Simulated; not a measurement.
# Zn5Tl4, a composed functional: a self-consistent calculation at fixed positions

Program: an electronic-structure code (development build), plane waves with its own PAW datasets. The cell is a known structure type with other elements put in, at an estimated volume, with no exact symmetry. It was generated, and needn't be a real material.

## Input

Lengths are in Å, energies in eV and positions fractional. Keys for the starting density, mixing and convergence are left out.

```yaml
crystal:
  lattice:
    - [-0.1025983, -0.05046475, 3.76538856]
    - [4.93334274, -5.21291425, 1.81065349]
    - [5.27337091, 5.45034412, -2.09420009]
  atoms:
    - { symbol: Zn, position: [0.386407, 0.018773, 0.67975] }
    - { symbol: Zn, position: [0.34199, 0.374221, 0.996348] }
    - { symbol: Zn, position: [0.676186, 0.012851, 0.356664] }
    - { symbol: Zn, position: [0.668078, 0.65715, 0.996523] }
    - { symbol: Tl, position: [0.97922, 0.343766, 0.369766] }
    - { symbol: Tl, position: [0.419697, 0.631991, 0.37475] }
    - { symbol: Tl, position: [0.992596, 0.687525, 0.626529] }
    - { symbol: Tl, position: [0.643941, 0.335781, 0.659161] }
    - { symbol: Zn, position: [0.911783, 0.027003, 0.974054] }
kpoints:
  mp_grid: { grid: [5, 3, 3], shift: [0.5, 0.5, 0.5] }
magnetization:
  spin_polarized: false
scf:
  occupations: { method: fermi_dirac }
  lower_state_search: "off"
hamiltonian:
  pseudopotentials: { kind: paw }
  xc: { exchange: r2scan, correlation: pbe }
basis:
  ecutwfc: 500
```

## Result

- Free energy: -62446.4224 eV per cell, -6938.4914 eV per atom (its zero depends on the PAW datasets)
- Energy extrapolated to zero smearing: -62446.3580 eV per cell
- Valence electrons: 112
- k-points at the start of the run: 23
- Spin: not polarised

Electrons near each atom are the smooth valence density's integral over a sphere (radii in Å: Zn 1.40, Tl 1.40). The spheres may overlap, only waves up to 11 Å⁻¹ are summed, and the values aren't ionic charges.

| Atom | Electrons |
|---|---|
| Zn 1 | 11.08 |
| Zn 2 | 10.94 |
| Zn 3 | 10.93 |
| Zn 4 | 10.92 |
| Tl 5 | 11.50 |
| Tl 6 | 11.55 |
| Tl 7 | 11.49 |
| Tl 8 | 11.43 |
| Zn 9 | 10.89 |

Long-wave Fourier components of the smooth valence density, as its integral over the cell times exp(-iG·r), in electrons:

| h k l | d, Å | Re | Im |
|---|---|---|---|
| 0 0 1 | 7.515 | -8.65 | 5.02 |
| 0 1 0 | 7.188 | -5.16 | -3.02 |
| 0 1 -1 | 5.301 | 0.09 | -5.24 |
| 0 1 1 | 5.094 | 0.95 | 3.63 |
| 0 0 2 | 3.757 | 15.2 | 6.50 |
| 0 2 0 | 3.594 | 9.52 | -5.13 |
| 1 0 -1 | 3.591 | -3.17 | 2.17 |
| 1 1 -1 | 3.572 | 5.31 | 3.70 |
| 1 0 0 | 3.517 | -8.73 | 11.2 |
| 1 1 0 | 3.467 | 0.01 | 6.07 |
| 0 1 -2 | 3.386 | -10.7 | 2.37 |
| 0 2 -1 | 3.294 | 4.58 | 2.30 |
| 0 1 2 | 3.277 | -6.33 | 4.69 |
| 0 2 1 | 3.193 | 2.81 | -1.70 |

This state isn't known to be the ground state.
